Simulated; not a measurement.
# H9Ca3Ni3, PBE: a self-consistent calculation at fixed positions

Program: an electronic-structure code (development build), plane waves with its own PAW datasets. The cell is a slab in vacuum. It was generated, and needn't be a real material.

## Input

Lengths are in Å, energies in eV and positions fractional. Keys for the starting density, mixing and convergence are left out.

```yaml
crystal:
  lattice:
    - [3.535605, 0.0, 0.0]
    - [0.005151, 3.418145, 0.0]
    - [0.0, 0.0, 25.69396104]
  atoms:
    - { symbol: H, position: [0.045382, 0.008107, 0.33136611] }
    - { symbol: H, position: [0.030789, 0.953466, 0.47224735] }
    - { symbol: H, position: [0.073516, 0.947166, 0.59784731] }
    - { symbol: H, position: [0.493932, 0.952385, 0.39567894] }
    - { symbol: H, position: [0.506861, 0.923039, 0.53506269] }
    - { symbol: H, position: [0.613053, 0.920389, 0.66594686] }
    - { symbol: H, position: [0.005153, 0.481615, 0.39891274] }
    - { symbol: H, position: [0.043058, 0.495931, 0.52934229] }
    - { symbol: H, position: [0.054446, 0.39813, 0.66574873] }
    - { symbol: Ca, position: [0.52131, 0.499167, 0.33081704] }
    - { symbol: Ca, position: [0.543335, 0.446978, 0.46423772] }
    - { symbol: Ca, position: [0.597767, 0.393312, 0.59971111] }
    - { symbol: Ni, position: [0.037902, 0.005157, 0.39016819] }
    - { symbol: Ni, position: [0.054243, 0.963062, 0.53356213] }
    - { symbol: Ni, position: [0.077147, 0.927117, 0.66918297] }
kpoints:
  mp_grid: { grid: [5, 5, 1], shift: [0.5, 0.0, 0.0] }
magnetization:
  spin_polarized: false
scf:
  occupations: { method: fermi_dirac }
  lower_state_search: "off"
hamiltonian:
  pseudopotentials: { kind: paw }
  xc: pbe
efield:
  axis: 3
  dipole_correction: true
basis:
  ecutwfc: 420
```

## Result

- Free energy: -23116.9441 eV per cell, -1541.1296 eV per atom (its zero depends on the PAW datasets)
- Energy extrapolated to zero smearing: -23116.8906 eV per cell
- Valence electrons: 93
- k-points at the start of the run: 13
- Spin: not polarised

Electrons near each atom are the smooth valence density's integral over a sphere (radii in Å: H 0.66, Ca 1.40, Ni 1.38). The spheres may overlap, only waves up to 11 Å⁻¹ are summed, and the values aren't ionic charges.

| Atom | Electrons |
|---|---|
| H 1 | 0.72 |
| H 2 | 0.69 |
| H 3 | 0.70 |
| H 4 | 0.70 |
| H 5 | 0.69 |
| H 6 | 0.67 |
| H 7 | 0.70 |
| H 8 | 0.70 |
| H 9 | 0.69 |
| Ca 10 | 8.51 |
| Ca 11 | 8.58 |
| Ca 12 | 8.61 |
| Ni 13 | 18.17 |
| Ni 14 | 18.27 |
| Ni 15 | 17.67 |

Long-wave Fourier components of the smooth valence density, as its integral over the cell times exp(-iG·r), in electrons:

| h k l | d, Å | Re | Im |
|---|---|---|---|
| 0 0 1 | 25.694 | -69.3 | 3.43 |
| 0 0 2 | 12.847 | 18.9 | -2.05 |
| 0 0 3 | 8.565 | 17.8 | -2.63 |
| 0 0 4 | 6.423 | -19.0 | 3.23 |
| 0 0 5 | 5.139 | -1.79 | 5.44 |
| 0 0 6 | 4.282 | 16.3 | -19.0 |
| 0 0 7 | 3.671 | -11.0 | 26.5 |
| 1 0 0 | 3.536 | 25.6 | -9.56 |
| 1 0 1 | 3.503 | -15.8 | 14.8 |
| 1 0 -1 | 3.503 | -22.6 | -2.17 |
| 0 1 0 | 3.418 | 26.7 | 3.98 |
| 1 0 2 | 3.409 | 2.88 | -5.18 |
| 1 0 -2 | 3.409 | 7.22 | 5.63 |
| 0 1 1 | 3.388 | -24.8 | 6.83 |

This state isn't known to be the ground state.
